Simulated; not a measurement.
# Yb2Ce2Sn2, PBE: a self-consistent calculation at fixed positions

Program: an electronic-structure code (development build), plane waves with its own PAW datasets. The cell is disordered. It was generated, and needn't be a real material.

## Input

Lengths are in Å, energies in eV and positions fractional. Keys for the starting density, mixing and convergence are left out.

```yaml
crystal:
  lattice:
    - [5.996754, -0.025411, -0.321574]
    - [1.788583, 5.395362, 0.376318]
    - [1.216605, -0.137492, 5.185783]
  atoms:
    - { symbol: Yb, position: [0.456864, 0.920147, 0.09942] }
    - { symbol: Yb, position: [0.319537, 0.41153, 0.38646] }
    - { symbol: Ce, position: [0.135277, 0.93079, 0.669585] }
    - { symbol: Ce, position: [0.635635, 0.390385, 0.82476] }
    - { symbol: Sn, position: [0.831733, 0.673323, 0.383333] }
    - { symbol: Sn, position: [0.967482, 0.220371, 0.204323] }
kpoints:
  mp_grid: { grid: [3, 4, 4], shift: [0.0, 0.0, 0.5] }
magnetization:
  spin_polarized: false
scf:
  occupations: { method: fermi_dirac }
  lower_state_search: "off"
hamiltonian:
  pseudopotentials: { kind: paw }
  xc: pbe
basis:
  ecutwfc: 420
```

## Result

- Free energy: -52787.9334 eV per cell, -8797.9889 eV per atom (its zero depends on the PAW datasets)
- Energy extrapolated to zero smearing: -52787.6423 eV per cell
- Valence electrons: 100
- k-points at the start of the run: 24
- Spin: not polarised

Electrons near each atom are the smooth valence density's integral over a sphere (radii in Å: Yb 1.40, Ce 1.40, Sn 1.40). The spheres may overlap, only waves up to 11 Å⁻¹ are summed, and the values aren't ionic charges.

| Atom | Electrons |
|---|---|
| Yb 1 | 22.25 |
| Yb 2 | 22.23 |
| Ce 3 | 9.45 |
| Ce 4 | 9.51 |
| Sn 5 | 12.45 |
| Sn 6 | 12.52 |

Long-wave Fourier components of the smooth valence density, as its integral over the cell times exp(-iG·r), in electrons:

| h k l | d, Å | Re | Im |
|---|---|---|---|
| 1 0 0 | 5.653 | -11.9 | -12.2 |
| 0 1 0 | 5.413 | -1.49 | -3.98 |
| 0 0 1 | 5.235 | -4.41 | -29.3 |
| 1 1 0 | 4.648 | -8.67 | -8.29 |
| 1 0 1 | 4.165 | -20.7 | 10.9 |
| 0 1 1 | 3.885 | 20.7 | 4.92 |
| 1 1 1 | 3.826 | -1.49 | -3.52 |
| 0 1 -1 | 3.652 | 26.8 | -0.23 |
| 1 0 -1 | 3.583 | -6.44 | 3.86 |
| 1 -1 0 | 3.439 | 4.13 | 4.32 |
| 1 1 -1 | 3.207 | -0.15 | -43.9 |
| 1 -1 1 | 2.946 | -8.25 | 2.37 |
| 2 1 0 | 2.874 | 22.6 | -4.78 |
| 2 0 0 | 2.826 | 5.43 | 21.8 |

This state isn't known to be the ground state.
